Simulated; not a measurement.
# Si2Ag2NdScF3, a composed functional: a self-consistent calculation at fixed positions

Program: an electronic-structure code (development build), plane waves with its own PAW datasets. The cell is a stack of two films. It was generated, and needn't be a real material.

## Input

Lengths are in Å, energies in eV and positions fractional. Keys for the starting density, mixing and convergence are left out.

```yaml
crystal:
  lattice:
    - [4.268613, -0.046668, -0.050345]
    - [-0.031203, 4.18728, 0.087292]
    - [-0.121441, 0.211004, 9.952801]
  atoms:
    - { symbol: Si, position: [0.932672, 0.951934, 0.230343] }
    - { symbol: Si, position: [0.42292, 0.525926, 0.487267] }
    - { symbol: Ag, position: [0.405665, 0.951639, 0.347436] }
    - { symbol: Ag, position: [0.922366, 0.445753, 0.368603] }
    - { symbol: Nd, position: [0.411703, 0.482454, 0.068376] }
    - { symbol: Sc, position: [0.746949, 0.681331, 0.726876] }
    - { symbol: F, position: [0.482983, 0.293012, 0.87849] }
    - { symbol: F, position: [0.044476, 0.419089, 0.942839] }
    - { symbol: F, position: [0.227665, 0.021311, 0.660455] }
kpoints:
  mp_grid: { grid: [4, 4, 2], shift: [0.5, 0.5, 0.0] }
magnetization:
  spin_polarized: false
scf:
  occupations: { method: fermi_dirac }
  lower_state_search: "off"
hamiltonian:
  pseudopotentials: { kind: paw }
  xc:
    exchange: { pbe: { weight: 1.0, kappa: 0.841, mu: 0.2275 } }
    correlation: lda
basis:
  ecutwfc: 420
```

## Result

- Free energy: -28630.1131 eV per cell, -3181.1237 eV per atom (its zero depends on the PAW datasets)
- Energy extrapolated to zero smearing: -28629.8047 eV per cell
- Valence electrons: 92
- k-points at the start of the run: 16
- Spin: not polarised

Electrons near each atom are the smooth valence density's integral over a sphere (radii in Å: Si 1.40, Ag 1.40, Nd 1.40, Sc 1.40, F 0.96). The spheres may overlap, only waves up to 11 Å⁻¹ are summed, and the values aren't ionic charges.

| Atom | Electrons |
|---|---|
| Si 1 | 3.52 |
| Si 2 | 3.48 |
| Ag 3 | 18.48 |
| Ag 4 | 18.35 |
| Nd 5 | 11.76 |
| Sc 6 | 9.18 |
| F 7 | 6.75 |
| F 8 | 6.78 |
| F 9 | 6.63 |

Long-wave Fourier components of the smooth valence density, as its integral over the cell times exp(-iG·r), in electrons:

| h k l | d, Å | Re | Im |
|---|---|---|---|
| 0 0 1 | 9.944 | -8.10 | -14.4 |
| 0 0 2 | 4.972 | -5.91 | 25.6 |
| 1 0 0 | 4.267 | -6.39 | -7.10 |
| 0 1 0 | 4.184 | -13.1 | -3.40 |
| 1 0 -1 | 3.955 | -1.85 | -3.28 |
| 0 1 1 | 3.915 | -13.9 | -8.38 |
| 1 0 1 | 3.889 | -9.77 | -2.72 |
| 0 1 -1 | 3.800 | -12.5 | -7.54 |
| 0 0 3 | 3.315 | 31.1 | -13.8 |
| 1 0 -2 | 3.276 | 3.57 | -9.54 |
| 0 1 2 | 3.269 | -5.56 | -14.3 |
| 1 0 2 | 3.201 | -3.06 | -3.69 |
| 0 1 -2 | 3.138 | -22.3 | -4.50 |
| 1 -1 0 | 3.014 | -11.1 | -11.0 |

This state isn't known to be the ground state.
